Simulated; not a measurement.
# Pb8Bi4, LDA: a self-consistent calculation at fixed positions

Program: an electronic-structure code (development build), plane waves with its own PAW datasets. The cell is a known structure type with other elements put in, then strained and with its atoms displaced. It was generated, and needn't be a real material.

## Input

Lengths are in Å, energies in eV and positions fractional. Keys for the starting density, mixing and convergence are left out.

```yaml
crystal:
  lattice:
    - [7.954111, 0.01634, 0.036381]
    - [0.019343, 9.367727, 0.087515]
    - [0.021361, 0.043408, 4.628347]
  atoms:
    - { symbol: Pb, position: [0.87098, 0.112292, 0.27303] }
    - { symbol: Pb, position: [0.161843, 0.94381, 0.725143] }
    - { symbol: Pb, position: [0.36003, 0.403586, 0.234642] }
    - { symbol: Pb, position: [0.667486, 0.548624, 0.791618] }
    - { symbol: Pb, position: [0.485857, 0.835136, 0.266338] }
    - { symbol: Pb, position: [0.524342, 0.180656, 0.77628] }
    - { symbol: Pb, position: [0.989396, 0.665083, 0.236945] }
    - { symbol: Pb, position: [0.015581, 0.345454, 0.737601] }
    - { symbol: Bi, position: [0.295309, 0.08839, 0.262245] }
    - { symbol: Bi, position: [0.758974, 0.912594, 0.759863] }
    - { symbol: Bi, position: [0.766134, 0.400794, 0.282301] }
    - { symbol: Bi, position: [0.192626, 0.602326, 0.734447] }
kpoints:
  mp_grid: { grid: [3, 2, 4], shift: [0.5, 0.5, 0.0] }
magnetization:
  spin_polarized: false
scf:
  occupations: { method: fermi_dirac, width: 0.0166 }
  lower_state_search: "off"
hamiltonian:
  pseudopotentials: { kind: paw }
  xc: lda
basis:
  ecutwfc: 420
```

## Result

- Free energy: -141158.1648 eV per cell, -11763.1804 eV per atom (its zero depends on the PAW datasets)
- Energy extrapolated to zero smearing: -141158.1592 eV per cell
- Valence electrons: 172
- k-points at the start of the run: 12
- Spin: not polarised

Electrons near each atom are the smooth valence density's integral over a sphere (radii in Å: Pb 1.40, Bi 1.40). The spheres may overlap, only waves up to 11 Å⁻¹ are summed, and the values aren't ionic charges.

| Atom | Electrons |
|---|---|
| Pb 1 | 12.11 |
| Pb 2 | 12.13 |
| Pb 3 | 12.05 |
| Pb 4 | 12.12 |
| Pb 5 | 12.02 |
| Pb 6 | 12.07 |
| Pb 7 | 12.11 |
| Pb 8 | 12.13 |
| Bi 9 | 13.09 |
| Bi 10 | 12.88 |
| Bi 11 | 13.12 |
| Bi 12 | 13.01 |

Long-wave Fourier components of the smooth valence density, as its integral over the cell times exp(-iG·r), in electrons:

| h k l | d, Å | Re | Im |
|---|---|---|---|
| 0 1 0 | 9.366 | -1.56 | -7.37 |
| 1 0 0 | 7.954 | 4.24 | 1.38 |
| 1 1 0 | 6.075 | -3.62 | -0.51 |
| 1 -1 0 | 6.051 | -9.73 | -9.35 |
| 0 2 0 | 4.683 | 18.0 | 1.78 |
| 0 0 1 | 4.628 | -2.22 | -0.20 |
| 0 1 1 | 4.180 | -10.7 | 0.26 |
| 0 1 -1 | 4.118 | 4.46 | 1.71 |
| 1 2 0 | 4.043 | -7.82 | -6.81 |
| 1 -2 0 | 4.029 | 11.3 | 5.69 |
| 1 0 1 | 4.016 | -6.02 | 8.46 |
| 1 0 -1 | 3.984 | -2.72 | -3.61 |
| 2 0 0 | 3.977 | -10.3 | 2.36 |
| 1 1 1 | 3.716 | -13.4 | 5.03 |

This state isn't known to be the ground state.
